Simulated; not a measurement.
# Cr2Mn4O8, PBE +U: a self-consistent calculation at fixed positions

Program: an electronic-structure code (development build), plane waves with its own PAW datasets. The cell is a known structure type with other elements put in, at an estimated volume. It was generated, and needn't be a real material.

## Input

Lengths are in Å, energies in eV and positions fractional. Keys for the starting density, mixing and convergence are left out.

```yaml
crystal:
  lattice:
    - [0.0, 4.01002251, 4.01002251]
    - [4.01002251, 0.0, 4.01002251]
    - [4.01002251, 4.01002251, 0.0]
  atoms:
    - { symbol: Cr, position: [0.125, 0.125, 0.125] }
    - { symbol: Cr, position: [0.875, 0.875, 0.875] }
    - { symbol: Mn, position: [0.5, 0.5, 0.5] }
    - { symbol: Mn, position: [0.0, 0.5, 0.5] }
    - { symbol: Mn, position: [0.5, 0.5, 0.0] }
    - { symbol: Mn, position: [0.5, 0.0, 0.5] }
    - { symbol: O, position: [0.2633, 0.2633, 0.2633] }
    - { symbol: O, position: [0.2899, 0.7367, 0.7367] }
    - { symbol: O, position: [0.2633, 0.2633, 0.7101] }
    - { symbol: O, position: [0.7367, 0.2899, 0.7367] }
    - { symbol: O, position: [0.7101, 0.2633, 0.2633] }
    - { symbol: O, position: [0.7367, 0.7367, 0.7367] }
    - { symbol: O, position: [0.2633, 0.7101, 0.2633] }
    - { symbol: O, position: [0.7367, 0.7367, 0.2899] }
kpoints:
  mp_grid: { grid: [4, 4, 4], shift: [0.0, 0.0, 0.0] }
magnetization:
  spin_polarized: true
scf:
  occupations: { method: cold, width: 0.1951 }
hamiltonian:
  pseudopotentials: { kind: paw }
  xc: pbe
  hubbard:
    projectors: all-electron-ortho-atomic
    sites:
      - { species: Cr, l: d, u_eff: 2.75 }
      - { species: Mn, l: d, u_eff: 5.46 }
basis:
  ecutwfc: 420
```

## Result

- Free energy: -26874.5946 eV per cell, -1919.6139 eV per atom (its zero depends on the PAW datasets)
- Energy extrapolated to zero smearing: -26874.5928 eV per cell
- Valence electrons: 136
- k-points at the start of the run: 8
- Spin: collinear
- Total spin moment of the cell: about 24.0 μB

Electrons near each atom are the smooth valence density's integral over a sphere (radii in Å: Cr 1.40, Mn 1.40, O 0.95). The spheres may overlap, only waves up to 11 Å⁻¹ are summed, and the values aren't ionic charges. The spin moments are the program's own, from other spheres that don't overlap.

| Atom | Electrons | Spin moment, μB |
|---|---|---|
| Cr 1 | 14.02 | 2.81 |
| Cr 2 | 14.02 | 2.81 |
| Mn 3 | 15.98 | 3.55 |
| Mn 4 | 15.98 | 3.55 |
| Mn 5 | 15.98 | 3.55 |
| Mn 6 | 15.98 | 3.55 |
| O 7 | 5.90 | -0.04 |
| O 8 | 5.90 | -0.04 |
| O 9 | 5.90 | -0.04 |
| O 10 | 5.90 | -0.04 |
| O 11 | 5.90 | -0.04 |
| O 12 | 5.90 | -0.04 |
| O 13 | 5.90 | -0.04 |
| O 14 | 5.90 | -0.04 |

Long-wave Fourier components of the smooth valence density, as its integral over the cell times exp(-iG·r), in electrons:

| h k l | d, Å | Re | Im |
|---|---|---|---|
| 0 0 1 | 4.630 | -14.0 | 0.00 |
| 0 1 0 | 4.630 | -14.0 | 0.00 |
| 1 0 0 | 4.630 | -14.0 | 0.00 |
| 1 1 1 | 4.630 | 14.0 | 0.00 |
| 1 2 1 | 2.836 | -19.0 | 0.00 |
| 2 1 1 | 2.836 | -19.0 | 0.00 |
| 0 1 -1 | 2.836 | 19.0 | 0.00 |
| 1 0 -1 | 2.836 | 19.0 | 0.00 |
| 1 1 2 | 2.836 | -19.0 | 0.00 |
| 1 -1 0 | 2.836 | 19.0 | 0.00 |
| 0 1 2 | 2.418 | -27.9 | 0.00 |
| 0 2 1 | 2.418 | -27.9 | 0.00 |
| 1 0 2 | 2.418 | -27.9 | 0.00 |
| 1 1 -1 | 2.418 | 27.9 | 0.00 |

This state isn't known to be the ground state.
